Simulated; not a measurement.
# Sn2Ba2Zn2, PBE: a self-consistent calculation at fixed positions

Program: an electronic-structure code (development build), plane waves with its own PAW datasets. The cell is a known structure type with other elements put in, at an estimated volume. It was generated, and needn't be a real material.

## Input

Lengths are in Å, energies in eV and positions fractional. Keys for the starting density, mixing and convergence are left out.

```yaml
crystal:
  lattice:
    - [4.690495, 0.0, 0.0]
    - [-2.345248, 4.062093, 0.0]
    - [0.0, 0.0, 10.16081]
  atoms:
    - { symbol: Sn, position: [0.3333, 0.6667, 0.25] }
    - { symbol: Sn, position: [0.6666, 0.3333, 0.75] }
    - { symbol: Ba, position: [0.0, 0.0, 0.0] }
    - { symbol: Ba, position: [0.0, 0.0, 0.5] }
    - { symbol: Zn, position: [0.3333, 0.6667, 0.75] }
    - { symbol: Zn, position: [0.6666, 0.3333, 0.25] }
kpoints:
  mp_grid: { grid: [5, 5, 2], shift: [0.0, 0.0, 0.5] }
magnetization:
  spin_polarized: false
scf:
  occupations: { method: cold, width: 0.0395 }
  lower_state_search: "off"
hamiltonian:
  pseudopotentials: { kind: paw }
  xc: pbe
basis:
  ecutwfc: 420
```

## Result

- Free energy: -30588.7139 eV per cell, -5098.1190 eV per atom (its zero depends on the PAW datasets)
- Energy extrapolated to zero smearing: -30588.7123 eV per cell
- Valence electrons: 72
- k-points at the start of the run: 9
- Spin: not polarised

Electrons near each atom are the smooth valence density's integral over a sphere (radii in Å: Sn 1.40, Ba 1.40, Zn 1.40). The spheres may overlap, only waves up to 11 Å⁻¹ are summed, and the values aren't ionic charges.

| Atom | Electrons |
|---|---|
| Sn 1 | 12.33 |
| Sn 2 | 12.33 |
| Ba 3 | 7.39 |
| Ba 4 | 7.39 |
| Zn 5 | 11.21 |
| Zn 6 | 11.21 |

Long-wave Fourier components of the smooth valence density, as the integral over the cell of the density times exp(-iG·r), in electrons:

| h k l | d, Å | Re | Im |
|---|---|---|---|
| 0 0 2 | 5.080 | -30.6 | 0.00 |
| 0 1 0 | 4.062 | -9.40 | 0.00 |
| 1 0 0 | 4.062 | -9.42 | -0.01 |
| 1 -1 0 | 4.062 | -9.42 | -0.01 |
| 0 1 1 | 3.772 | 0.62 | 0.00 |
| 0 1 -1 | 3.772 | -0.62 | 0.00 |
| 1 0 1 | 3.772 | -0.62 | 0.00 |
| 1 0 -1 | 3.772 | 0.62 | 0.00 |
| 1 -1 1 | 3.772 | 0.62 | 0.00 |
| 1 -1 -1 | 3.772 | -0.62 | 0.00 |
| 0 1 2 | 3.173 | 24.8 | 0.00 |
| 0 1 -2 | 3.173 | 24.8 | 0.00 |
| 1 0 2 | 3.173 | 24.8 | 0.01 |
| 1 0 -2 | 3.173 | 24.8 | 0.01 |

This state isn't known to be the ground state.
